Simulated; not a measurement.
# LaBr4Sb2, r2SCAN with spin-orbit coupling: a self-consistent calculation at fixed positions

Program: an electronic-structure code (development build), plane waves with its own PAW datasets. The cell is a known structure type with other elements put in, then strained and with its atoms displaced. It was generated, and needn't be a real material.

## Input

Lengths are in Å, energies in eV and positions fractional. Keys for the starting density, mixing and convergence are left out.

```yaml
crystal:
  lattice:
    - [2.485563, 4.441225, 0.086014]
    - [-2.573912, 4.492234, 0.039199]
    - [0.111008, -2.851877, 8.755967]
  atoms:
    - { symbol: La, position: [0.993234, 0.028255, 0.021815] }
    - { symbol: Br, position: [0.067035, 0.185848, 0.392128] }
    - { symbol: Br, position: [0.856474, 0.850158, 0.558375] }
    - { symbol: Br, position: [0.43763, 0.451532, 0.286951] }
    - { symbol: Br, position: [0.522127, 0.602146, 0.657868] }
    - { symbol: Sb, position: [0.27817, 0.216725, 0.75761] }
    - { symbol: Sb, position: [0.706102, 0.765683, 0.238072] }
kpoints:
  mp_grid: { grid: [4, 4, 2], shift: [0.5, 0.5, 0.5] }
magnetization:
  noncollinear: true
  spin_orbit: true
scf:
  occupations: { method: cold, width: 0.022 }
hamiltonian:
  pseudopotentials: { kind: paw_fr }
  xc: r2scan
basis:
  ecutwfc: 500
```

## Result

- Free energy: -30385.0896 eV per cell, -4340.7271 eV per atom (its zero depends on the PAW datasets)
- Energy extrapolated to zero smearing: -30385.0897 eV per cell
- Valence electrons: 69
- k-points at the start of the run: 16
- Spin: spinor wavefunctions, with every site's spin moment under 0.01 μB

Electrons near each atom are the smooth valence density's integral over a sphere (radii in Å: La 1.40, Br 1.40, Sb 1.40). The spheres may overlap, only waves up to 11 Å⁻¹ are summed, and the values aren't ionic charges.

| Atom | Electrons |
|---|---|
| La 1 | 8.06 |
| Br 2 | 6.12 |
| Br 3 | 6.09 |
| Br 4 | 6.10 |
| Br 5 | 6.06 |
| Sb 6 | 12.89 |
| Sb 7 | 12.94 |

Long-wave Fourier components of the smooth valence density, as its integral over the cell times exp(-iG·r), in electrons:

| h k l | d, Å | Re | Im |
|---|---|---|---|
| 0 0 1 | 8.794 | -4.78 | -3.79 |
| 0 0 2 | 4.397 | -17.8 | -3.18 |
| 1 1 -1 | 4.381 | 4.07 | 1.61 |
| 0 1 0 | 4.377 | 6.15 | -0.21 |
| 1 0 0 | 4.326 | -0.55 | 0.61 |
| 1 1 0 | 4.266 | -10.7 | -3.71 |
| 0 1 -1 | 4.211 | -9.05 | -3.48 |
| 1 0 -1 | 4.105 | -13.6 | -0.14 |
| 1 0 1 | 3.691 | 18.5 | -2.00 |
| 0 1 1 | 3.679 | 18.1 | -0.67 |
| 1 1 -2 | 3.649 | 18.1 | 3.72 |
| 1 1 1 | 3.457 | 1.75 | -2.19 |
| 0 1 -2 | 3.401 | -2.17 | 0.71 |
| 1 0 -2 | 3.313 | 8.40 | 0.92 |

A later search on this cell and these settings reached a state 1.4 meV per atom lower, so the state above isn't the ground state.
